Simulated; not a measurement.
# TeGdMo2C3, a composed functional: a self-consistent calculation at fixed positions

Program: an electronic-structure code (development build), plane waves with its own PAW datasets. The cell is a crystal's, with a point defect. It was generated, and needn't be a real material.

## Input

Lengths are in Å, energies in eV and positions fractional. Keys for the starting density, mixing and convergence are left out.

```yaml
crystal:
  lattice:
    - [-0.006172, 3.425491, 0.018397]
    - [6.0219, -1.723655, 0.055325]
    - [2.23341, -0.033159, -5.39136]
  atoms:
    - { symbol: Te, position: [0.389746, 0.782637, 0.806167] }
    - { symbol: Gd, position: [0.618269, 0.217178, 0.183018] }
    - { symbol: Mo, position: [0.158752, 0.307425, 0.683657] }
    - { symbol: Mo, position: [0.835807, 0.687074, 0.319336] }
    - { symbol: C, position: [0.229683, 0.502168, 0.264425] }
    - { symbol: C, position: [0.75626, 0.501195, 0.730682] }
    - { symbol: C, position: [0.988368, 0.994703, 0.01285] }
kpoints:
  mp_grid: { grid: [6, 3, 4], shift: [0.5, 0.5, 0.0] }
magnetization:
  spin_polarized: false
scf:
  occupations: { method: fermi_dirac, width: 0.0512 }
  lower_state_search: "off"
hamiltonian:
  pseudopotentials: { kind: paw }
  xc:
    exchange: { pbe: { weight: 1.0, kappa: 0.776, mu: 0.2493 } }
    correlation: lyp
basis:
  ecutwfc: 420
```

## Result

- Free energy: -27051.1075 eV per cell, -3864.4439 eV per atom (its zero depends on the PAW datasets)
- Energy extrapolated to zero smearing: -27051.0669 eV per cell
- Valence electrons: 74
- k-points at the start of the run: 36
- Spin: not polarised

Electrons near each atom are the smooth valence density's integral over a sphere (radii in Å: Te 1.40, Gd 1.40, Mo 1.40, C 1.06). The spheres may overlap, only waves up to 11 Å⁻¹ are summed, and the values aren't ionic charges.

| Atom | Electrons |
|---|---|
| Te 1 | 13.90 |
| Gd 2 | 15.94 |
| Mo 3 | 12.78 |
| Mo 4 | 12.89 |
| C 5 | 3.82 |
| C 6 | 3.80 |
| C 7 | 3.79 |

Long-wave Fourier components of the smooth valence density, as its integral over the cell times exp(-iG·r), in electrons:

| h k l | d, Å | Re | Im |
|---|---|---|---|
| 0 1 0 | 5.585 | -6.24 | -1.65 |
| 0 0 1 | 5.415 | 3.90 | -1.42 |
| 0 1 1 | 4.908 | 3.62 | -1.65 |
| 0 1 -1 | 3.318 | 12.5 | -1.09 |
| 1 0 0 | 3.276 | -4.09 | 1.61 |
| 1 -1 0 | 3.274 | -4.87 | -0.26 |
| 0 2 1 | 2.974 | -17.3 | 0.12 |
| 1 -1 -1 | 2.963 | 10.1 | -1.28 |
| 1 0 1 | 2.934 | 12.4 | 0.92 |
| 0 1 2 | 2.897 | -15.8 | -0.71 |
| 0 2 0 | 2.793 | -20.7 | -0.68 |
| 0 0 2 | 2.707 | -23.9 | -1.96 |
| 1 0 -1 | 2.687 | -23.3 | 0.58 |
| 1 -1 1 | 2.664 | -22.2 | 0.75 |

This state isn't known to be the ground state.
